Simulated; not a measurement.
# P8Cu8Li3, r2SCAN: a self-consistent calculation at fixed positions

Program: an electronic-structure code (development build), plane waves with its own PAW datasets. The cell is a crystal's, with a point defect. It was generated, and needn't be a real material.

## Input

Lengths are in Å, energies in eV and positions fractional. Keys for the starting density, mixing and convergence are left out.

```yaml
crystal:
  lattice:
    - [-2.116461, 2.073445, 4.875225]
    - [7.701016, -0.290759, -0.192953]
    - [-0.290759, 8.132945, -0.052881]
  atoms:
    - { symbol: P, position: [0.710009, 0.191553, 0.336879] }
    - { symbol: P, position: [0.765627, 0.722762, 0.296387] }
    - { symbol: P, position: [0.782067, 0.199116, 0.807347] }
    - { symbol: P, position: [0.760907, 0.714633, 0.828471] }
    - { symbol: P, position: [0.233676, 0.304627, 0.199372] }
    - { symbol: P, position: [0.18507, 0.783763, 0.20194] }
    - { symbol: P, position: [0.191734, 0.300472, 0.696204] }
    - { symbol: P, position: [0.218211, 0.816315, 0.701167] }
    - { symbol: Cu, position: [0.496697, 0.117382, 0.609174] }
    - { symbol: Cu, position: [0.505318, 0.635604, 0.613981] }
    - { symbol: Cu, position: [0.473754, 0.10161, 0.130634] }
    - { symbol: Cu, position: [0.499014, 0.646105, 0.128953] }
    - { symbol: Cu, position: [0.517091, 0.377963, 0.866054] }
    - { symbol: Cu, position: [0.500128, 0.881608, 0.891301] }
    - { symbol: Cu, position: [0.503552, 0.386424, 0.383756] }
    - { symbol: Cu, position: [0.520083, 0.885563, 0.369381] }
    - { symbol: Li, position: [0.95379, 0.993047, 0.000102] }
    - { symbol: Li, position: [0.004938, 0.498214, 0.993044] }
    - { symbol: Li, position: [0.010852, 0.499827, 0.493355] }
kpoints:
  mp_grid: { grid: [4, 3, 3], shift: [0.0, 0.0, 0.0] }
magnetization:
  spin_polarized: false
scf:
  occupations: { method: fermi_dirac }
  lower_state_search: "off"
hamiltonian:
  pseudopotentials: { kind: paw }
  xc: r2scan
basis:
  ecutwfc: 500
```

## Result

- Free energy: -59742.1707 eV per cell, -3144.3248 eV per atom (its zero depends on the PAW datasets)
- Energy extrapolated to zero smearing: -59742.0889 eV per cell
- Valence electrons: 201
- k-points at the start of the run: 19
- Spin: not polarised

Electrons near each atom are the smooth valence density's integral over a sphere (radii in Å: P 1.39, Cu 1.40, Li 1.40). The spheres may overlap, only waves up to 11 Å⁻¹ are summed, and the values aren't ionic charges.

| Atom | Electrons |
|---|---|
| P 1 | 5.04 |
| P 2 | 5.04 |
| P 3 | 4.96 |
| P 4 | 4.80 |
| P 5 | 4.47 |
| P 6 | 4.89 |
| P 7 | 4.88 |
| P 8 | 4.74 |
| Cu 9 | 18.98 |
| Cu 10 | 18.58 |
| Cu 11 | 18.73 |
| Cu 12 | 18.91 |
| Cu 13 | 18.58 |
| Cu 14 | 18.85 |
| Cu 15 | 18.83 |
| Cu 16 | 19.01 |
| Li 17 | 2.55 |
| Li 18 | 2.48 |
| Li 19 | 2.47 |

Long-wave Fourier components of the smooth valence density, as its integral over the cell times exp(-iG·r), in electrons:

| h k l | d, Å | Re | Im |
|---|---|---|---|
| 0 0 1 | 7.526 | 0.03 | -3.43 |
| 0 1 0 | 7.017 | 3.68 | 5.15 |
| 0 1 1 | 5.383 | 9.37 | 1.43 |
| 1 -1 0 | 5.064 | -4.51 | 2.59 |
| 1 -1 1 | 5.030 | 1.66 | 1.75 |
| 1 0 1 | 5.009 | 3.42 | 2.76 |
| 0 1 -1 | 4.914 | 0.60 | 8.04 |
| 1 0 0 | 4.835 | -124 | 2.48 |
| 0 0 2 | 3.763 | -3.57 | 1.83 |
| 1 0 2 | 3.720 | -21.9 | 0.49 |
| 1 -1 -1 | 3.682 | -3.59 | 0.51 |
| 1 -1 2 | 3.643 | -2.28 | 3.02 |
| 1 -2 0 | 3.631 | -6.71 | -1.48 |
| 1 -2 1 | 3.540 | 2.61 | 2.67 |

This state isn't known to be the ground state.
